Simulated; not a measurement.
# Au2Sc2O8, PBE: a self-consistent calculation at fixed positions

Program: an electronic-structure code (development build), plane waves with its own PAW datasets. The cell is a known structure type with other elements put in, then strained and with its atoms displaced. It was generated, and needn't be a real material.

## Input

Lengths are in Å, energies in eV and positions fractional. Keys for the starting density, mixing and convergence are left out.

```yaml
crystal:
  lattice:
    - [-3.524593, 3.526436, 3.184324]
    - [3.529255, -3.529699, 3.193087]
    - [3.517754, 3.52286, -3.187932]
  atoms:
    - { symbol: Au, position: [0.635326, 0.367511, 0.245402] }
    - { symbol: Au, position: [0.380312, 0.639487, 0.749897] }
    - { symbol: Sc, position: [0.089698, 0.853097, 0.245407] }
    - { symbol: Sc, position: [0.888273, 0.123038, 0.755137] }
    - { symbol: O, position: [0.796564, 0.729853, 0.41884] }
    - { symbol: O, position: [0.735232, 0.800964, 0.939627] }
    - { symbol: O, position: [0.804386, 0.356398, 0.059709] }
    - { symbol: O, position: [0.339647, 0.808002, 0.548447] }
    - { symbol: O, position: [0.196599, 0.629197, 0.916479] }
    - { symbol: O, position: [0.253378, 0.184723, 0.047301] }
    - { symbol: O, position: [0.195992, 0.240719, 0.558225] }
    - { symbol: O, position: [0.656525, 0.214627, 0.462115] }
kpoints:
  mp_grid: { grid: [4, 4, 4], shift: [0.0, 0.0, 0.0] }
magnetization:
  spin_polarized: false
scf:
  occupations: { method: fermi_dirac }
  lower_state_search: "off"
hamiltonian:
  pseudopotentials: { kind: paw }
  xc: pbe
basis:
  ecutwfc: 420
```

## Result

- Free energy: -35093.5149 eV per cell, -2924.4596 eV per atom (its zero depends on the PAW datasets)
- Energy extrapolated to zero smearing: -35093.3934 eV per cell
- Valence electrons: 108
- k-points at the start of the run: 36
- Spin: not polarised

Electrons near each atom are the smooth valence density's integral over a sphere (radii in Å: Au 1.40, Sc 1.40, O 0.95). The spheres may overlap, only waves up to 11 Å⁻¹ are summed, and the values aren't ionic charges.

| Atom | Electrons |
|---|---|
| Au 1 | 19.81 |
| Au 2 | 19.83 |
| Sc 3 | 9.54 |
| Sc 4 | 9.44 |
| O 5 | 5.82 |
| O 6 | 5.85 |
| O 7 | 5.87 |
| O 8 | 5.73 |
| O 9 | 5.88 |
| O 10 | 5.71 |
| O 11 | 5.65 |
| O 12 | 5.72 |

Long-wave Fourier components of the smooth valence density, as its integral over the cell times exp(-iG·r), in electrons:

| h k l | d, Å | Re | Im |
|---|---|---|---|
| 1 -1 0 | 4.989 | -1.42 | -1.15 |
| 0 0 1 | 4.979 | 0.59 | 0.80 |
| 0 1 0 | 4.732 | -9.20 | 0.73 |
| 0 1 -1 | 4.732 | 9.97 | -1.72 |
| 1 0 0 | 4.727 | -7.08 | 1.82 |
| 1 0 -1 | 4.725 | -14.0 | 2.77 |
| 1 -1 1 | 3.525 | -43.4 | 0.78 |
| 1 -1 -1 | 3.523 | 45.4 | 1.32 |
| 1 1 -1 | 3.189 | -3.83 | -0.30 |
| 1 -2 1 | 2.829 | 14.4 | 0.44 |
| 1 -2 0 | 2.829 | 19.6 | 0.07 |
| 2 -1 0 | 2.826 | 18.8 | -1.50 |
| 2 -1 -1 | 2.825 | -13.0 | 1.66 |
| 0 1 1 | 2.825 | -15.6 | 1.05 |

This state isn't known to be the ground state.
